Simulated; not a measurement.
# Cu5Eu, PBE +U: a self-consistent calculation at fixed positions

Program: an electronic-structure code (development build), plane waves with its own PAW datasets. The cell is a known structure type with other elements put in, at an estimated volume. It was generated, and needn't be a real material.

## Input

Lengths are in Å, energies in eV and positions fractional. Keys for the starting density, mixing and convergence are left out.

```yaml
crystal:
  lattice:
    - [5.22250531, 0.0, 0.0]
    - [-2.61125315, 4.52282327, 0.0]
    - [0.0, 0.0, 4.02830796]
  atoms:
    - { symbol: Cu, position: [0.3333, 0.6667, 0.0] }
    - { symbol: Cu, position: [0.6666, 0.3333, 0.0] }
    - { symbol: Eu, position: [0.0, 0.0, 0.0] }
    - { symbol: Cu, position: [0.5, 0.0, 0.5] }
    - { symbol: Cu, position: [0.5, 0.5, 0.5] }
    - { symbol: Cu, position: [0.0, 0.5, 0.5] }
kpoints:
  mp_grid: { grid: [4, 4, 5], shift: [0.0, 0.0, 0.5] }
magnetization:
  spin_polarized: true
scf:
  occupations: { method: fermi_dirac, width: 0.1034 }
hamiltonian:
  pseudopotentials: { kind: paw }
  xc: pbe
  hubbard:
    projectors: all-electron-ortho-atomic
    sites:
      - { species: Cu, l: d, u_eff: 3.41 }
      - { species: Eu, l: f, u_eff: 4.02 }
basis:
  ecutwfc: 420
```

## Result

- Free energy: -41891.1152 eV per cell, -6981.8525 eV per atom (its zero depends on the PAW datasets)
- Energy extrapolated to zero smearing: -41891.0680 eV per cell
- Valence electrons: 112
- k-points at the start of the run: 21
- Spin: collinear
- Total spin moment of the cell: about 7.3 μB

Electrons near each atom are the smooth valence density's integral over a sphere (radii in Å: Cu 1.40, Eu 1.40). The spheres may overlap, only waves up to 11 Å⁻¹ are summed, and the values aren't ionic charges. The spin moments are the program's own, from other spheres that don't overlap.

| Atom | Electrons | Spin moment, μB |
|---|---|---|
| Cu 1 | 18.62 | 0.01 |
| Cu 2 | 18.62 | 0.01 |
| Eu 3 | 14.93 | 6.86 |
| Cu 4 | 18.62 | 0.02 |
| Cu 5 | 18.62 | 0.02 |
| Cu 6 | 18.62 | 0.02 |

Long-wave Fourier components of the smooth valence density, as its integral over the cell times exp(-iG·r), in electrons:

| h k l | d, Å | Re | Im |
|---|---|---|---|
| 0 1 0 | 4.523 | -20.7 | 0.00 |
| 1 0 0 | 4.523 | -20.7 | -0.01 |
| 1 -1 0 | 4.523 | -20.7 | -0.01 |
| 0 0 1 | 4.028 | -4.13 | 0.00 |
| 0 1 1 | 3.008 | 9.83 | 0.00 |
| 0 1 -1 | 3.008 | 9.83 | 0.00 |
| 1 0 1 | 3.008 | 9.82 | 0.00 |
| 1 0 -1 | 3.008 | 9.82 | 0.00 |
| 1 -1 1 | 3.008 | 9.82 | 0.00 |
| 1 -1 -1 | 3.008 | 9.82 | 0.00 |
| 1 1 0 | 2.611 | 22.1 | 0.01 |
| 1 -2 0 | 2.611 | 22.1 | 0.01 |
| 2 -1 0 | 2.611 | 22.1 | 0.02 |
| 0 2 0 | 2.261 | 32.1 | 0.00 |

This state isn't known to be the ground state.
